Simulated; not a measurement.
# Fe4Li4O8, PBE +U: a self-consistent calculation at fixed positions

Program: an electronic-structure code (development build), plane waves with its own PAW datasets. The cell is a known structure type with other elements put in, at an estimated volume. It was generated, and needn't be a real material.

## Input

Lengths are in Å, energies in eV and positions fractional. Keys for the starting density, mixing and convergence are left out.

```yaml
crystal:
  lattice:
    - [2.73634196, 0.0, 4.46009119]
    - [0.0, 5.61608646, 0.0]
    - [2.73634196, 0.0, -4.46009119]
  atoms:
    - { symbol: Fe, position: [0.25, 0.6347, 0.0], spin: 4.0 }
    - { symbol: Fe, position: [0.75, 0.6347, 0.5], spin: -4.0 }
    - { symbol: Fe, position: [0.25, 0.3653, 0.5], spin: 4.0 }
    - { symbol: Fe, position: [0.75, 0.3653, 0.0], spin: -4.0 }
    - { symbol: Li, position: [0.25, 0.126, 0.0] }
    - { symbol: Li, position: [0.75, 0.126, 0.5] }
    - { symbol: Li, position: [0.25, 0.874, 0.5] }
    - { symbol: Li, position: [0.75, 0.874, 0.0] }
    - { symbol: O, position: [0.0, 0.144, 0.25] }
    - { symbol: O, position: [0.5, 0.144, 0.75] }
    - { symbol: O, position: [0.0, 0.856, 0.75] }
    - { symbol: O, position: [0.5, 0.856, 0.25] }
    - { symbol: O, position: [0.0, 0.602, 0.25] }
    - { symbol: O, position: [0.5, 0.602, 0.75] }
    - { symbol: O, position: [0.0, 0.398, 0.75] }
    - { symbol: O, position: [0.5, 0.398, 0.25] }
kpoints:
  mp_grid: { grid: [4, 3, 4], shift: [0.0, 0.5, 0.0] }
magnetization:
  spin_polarized: true
scf:
  occupations: { method: fermi_dirac }
hamiltonian:
  pseudopotentials: { kind: paw }
  xc: pbe
  hubbard:
    projectors: all-electron-ortho-atomic
    sites: [{ species: Fe, l: d, u_eff: 5.0 }]
basis:
  ecutwfc: 420
```

## Result

- Free energy: -23274.9687 eV per cell, -1454.6855 eV per atom (its zero depends on the PAW datasets)
- Energy extrapolated to zero smearing: -23274.9684 eV per cell
- Valence electrons: 124
- k-points at the start of the run: 26 (the crystal's symmetry wasn't imposed)
- Spin: collinear
- Total spin moment of the cell: about 0.0 μB

Electrons near each atom are the smooth valence density's integral over a sphere (radii in Å: Fe 1.40, Li 1.40, O 0.95). The spheres may overlap, only waves up to 11 Å⁻¹ are summed, and the values aren't ionic charges. The spin moments are the program's own, from other spheres that don't overlap.

| Atom | Electrons | Spin moment, μB |
|---|---|---|
| Fe 1 | 16.65 | 2.53 |
| Fe 2 | 16.65 | -2.53 |
| Fe 3 | 16.65 | 2.53 |
| Fe 4 | 16.65 | -2.53 |
| Li 5 | 3.46 | 0.00 |
| Li 6 | 3.46 | 0.00 |
| Li 7 | 3.46 | 0.00 |
| Li 8 | 3.46 | 0.00 |
| O 9 | 5.77 | -0.07 |
| O 10 | 5.77 | 0.07 |
| O 11 | 5.77 | -0.07 |
| O 12 | 5.77 | 0.07 |
| O 13 | 5.77 | 0.04 |
| O 14 | 5.77 | -0.04 |
| O 15 | 5.77 | 0.04 |
| O 16 | 5.77 | -0.04 |

Long-wave Fourier components of the smooth valence density, as the integral over the cell of the density times exp(-iG·r), in electrons:

| h k l | d, Å | Re | Im |
|---|---|---|---|
| 0 1 0 | 5.616 | -34.6 | 0.00 |
| 1 1 -1 | 3.493 | 34.2 | -0.03 |
| 1 -1 -1 | 3.493 | -34.2 | 0.03 |
| 0 2 0 | 2.808 | -4.55 | 0.00 |
| 1 1 1 | 2.460 | 22.1 | 0.12 |
| 1 -1 1 | 2.460 | -22.1 | -0.12 |
| 1 2 -1 | 2.376 | -16.4 | -0.01 |
| 1 -2 -1 | 2.376 | 16.4 | 0.01 |
| 0 0 2 | 2.332 | 15.6 | -0.01 |
| 2 0 0 | 2.332 | -15.4 | 0.01 |
| 2 0 -2 | 2.230 | -70.7 | 0.00 |
| 0 1 2 | 2.154 | -17.1 | 0.16 |
| 0 1 -2 | 2.154 | -17.1 | -0.16 |
| 2 1 0 | 2.154 | 17.0 | -0.08 |

This state isn't known to be the ground state.
